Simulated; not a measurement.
# Cs2Gd2S4, r2SCAN: a self-consistent calculation at fixed positions

Program: an electronic-structure code (development build), plane waves with its own PAW datasets. The cell is strained, with displaced atoms. It was generated, and needn't be a real material.

## Input

Lengths are in Å, energies in eV and positions fractional. Keys for the starting density, mixing and convergence are left out.

```yaml
crystal:
  lattice:
    - [2.080063, 3.602293, 0.000686]
    - [-2.079302, 3.601853, -0.000514]
    - [0.004671, 0.000387, 16.183589]
  atoms:
    - { symbol: Cs, position: [0.334557, 0.333332, 0.24774], spin: 0.0 }
    - { symbol: Cs, position: [0.657411, 0.665024, 0.748382], spin: 0.0 }
    - { symbol: Gd, position: [0.998647, 0.989199, 0.003061], spin: 7.0 }
    - { symbol: Gd, position: [0.991432, 0.000184, 0.496526], spin: -7.0 }
    - { symbol: S, position: [0.327633, 0.330746, 0.60068], spin: 0.0 }
    - { symbol: S, position: [0.667357, 0.672838, 0.097181], spin: 0.0 }
    - { symbol: S, position: [0.33505, 0.335377, 0.900788], spin: 0.0 }
    - { symbol: S, position: [0.662477, 0.681437, 0.397025], spin: 0.0 }
kpoints:
  mp_grid: { grid: [5, 5, 2], shift: [0.0, 0.0, 0.0] }
magnetization:
  spin_polarized: true
scf:
  occupations: { method: fermi_dirac }
hamiltonian:
  pseudopotentials: { kind: paw }
  xc: r2scan
basis:
  ecutwfc: 500
```

## Result

- Free energy: -33704.0364 eV per cell, -4213.0046 eV per atom (its zero depends on the PAW datasets)
- Energy extrapolated to zero smearing: -33704.0364 eV per cell
- Valence electrons: 78
- k-points at the start of the run: 26
- Spin: collinear
- Total spin moment of the cell: about 0.0 μB

Electrons near each atom are the smooth valence density's integral over a sphere (radii in Å: Cs 1.40, Gd 1.40, S 1.32). The spheres may overlap, only waves up to 11 Å⁻¹ are summed, and the values aren't ionic charges. The spin moments are the program's own, from other spheres that don't overlap.

| Atom | Electrons | Spin moment, μB |
|---|---|---|
| Cs 1 | 6.71 | 0.00 |
| Cs 2 | 6.71 | 0.00 |
| Gd 3 | 15.52 | 6.98 |
| Gd 4 | 15.49 | -6.99 |
| S 5 | 5.33 | 0.04 |
| S 6 | 5.38 | -0.04 |
| S 7 | 5.33 | -0.04 |
| S 8 | 5.35 | 0.04 |

Long-wave Fourier components of the smooth valence density, as its integral over the cell times exp(-iG·r), in electrons:

| h k l | d, Å | Re | Im |
|---|---|---|---|
| 0 0 1 | 16.184 | 0.20 | -0.71 |
| 0 0 2 | 8.092 | 24.3 | -0.17 |
| 0 0 3 | 5.394 | 0.57 | -1.73 |
| 0 0 4 | 4.046 | 21.8 | 0.24 |
| 1 0 0 | 3.602 | 12.2 | 0.56 |
| 1 1 0 | 3.602 | 12.2 | 1.56 |
| 0 1 0 | 3.602 | 12.8 | 1.00 |
| 1 0 1 | 3.517 | 0.20 | -1.01 |
| 0 1 -1 | 3.516 | -0.56 | 1.49 |
| 1 1 1 | 3.516 | 0.38 | 0.28 |
| 1 1 -1 | 3.516 | -0.04 | 0.50 |
| 1 0 -1 | 3.516 | -0.34 | 0.10 |
| 1 0 2 | 3.292 | 24.0 | 0.68 |
| 0 1 -2 | 3.291 | 24.2 | 0.61 |

This state isn't known to be the ground state.
